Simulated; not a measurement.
# Te6Ta3, r2SCAN: a self-consistent calculation at fixed positions

Program: an electronic-structure code (development build), plane waves with its own PAW datasets. The cell matches entry 2310358 of the Crystallography Open Database, at 0.970 times its volume per atom.

## Input

Lengths are in Å, energies in eV and positions fractional. Keys for the starting density, mixing and convergence are left out.

```yaml
crystal:
  lattice:
    - [9.55587815, 1.80675873, 0.0]
    - [9.55587815, -1.80675873, 0.0]
    - [6.4725214, 0.0, -6.65119801]
  atoms:
    - { symbol: Te, position: [0.9944, 0.9944, 0.7025] }
    - { symbol: Te, position: [0.0056, 0.0056, 0.2975] }
    - { symbol: Ta, position: [0.6396, 0.6396, 0.0111] }
    - { symbol: Ta, position: [0.3604, 0.3604, 0.9889] }
    - { symbol: Te, position: [0.2972, 0.2972, 0.7821] }
    - { symbol: Te, position: [0.7028, 0.7028, 0.2179] }
    - { symbol: Ta, position: [0.0, 0.0, 0.0] }
    - { symbol: Te, position: [0.6483, 0.6483, 0.7149] }
    - { symbol: Te, position: [0.3517, 0.3517, 0.2851] }
kpoints:
  mp_grid: { grid: [5, 5, 3], shift: [0.0, 0.0, 0.5] }
magnetization:
  spin_polarized: false
scf:
  occupations: { method: cold, width: 0.0438 }
  lower_state_search: "off"
hamiltonian:
  pseudopotentials: { kind: paw }
  xc: r2scan
basis:
  ecutwfc: 500
```

## Result

- Free energy: -71805.5001 eV per cell, -7978.3889 eV per atom (its zero depends on the PAW datasets)
- Energy extrapolated to zero smearing: -71805.4998 eV per cell
- Valence electrons: 135
- k-points at the start of the run: 24
- Spin: not polarised

Electrons near each atom are the smooth valence density's integral over a sphere (radii in Å: Te 1.40, Ta 1.40). The spheres may overlap, only waves up to 11 Å⁻¹ are summed, and the values aren't ionic charges.

| Atom | Electrons |
|---|---|
| Te 1 | 14.26 |
| Te 2 | 14.26 |
| Ta 3 | 11.23 |
| Ta 4 | 11.23 |
| Te 5 | 14.20 |
| Te 6 | 14.20 |
| Ta 7 | 11.19 |
| Te 8 | 14.28 |
| Te 9 | 14.28 |

Long-wave Fourier components of the smooth valence density, as its integral over the cell times exp(-iG·r), in electrons:

| h k l | d, Å | Re | Im |
|---|---|---|---|
| 1 1 1 | 8.670 | 3.61 | 0.00 |
| 1 1 0 | 6.848 | 3.69 | 0.00 |
| 0 0 1 | 6.651 | 24.4 | 0.00 |
| 2 2 1 | 4.630 | -2.64 | 0.00 |
| 1 1 2 | 4.450 | -6.11 | 0.00 |
| 2 2 2 | 4.335 | -0.42 | 0.00 |
| 1 1 -1 | 3.663 | -9.45 | 0.00 |
| 0 1 0 | 3.494 | 0.18 | 0.00 |
| 1 0 0 | 3.494 | 0.18 | 0.00 |
| 2 2 0 | 3.424 | 4.53 | 0.00 |
| 0 1 1 | 3.348 | -3.33 | 0.00 |
| 1 0 1 | 3.348 | -3.33 | 0.00 |
| 0 0 2 | 3.326 | -32.5 | 0.00 |
| 3 3 2 | 3.185 | -17.5 | 0.00 |

This state isn't known to be the ground state.
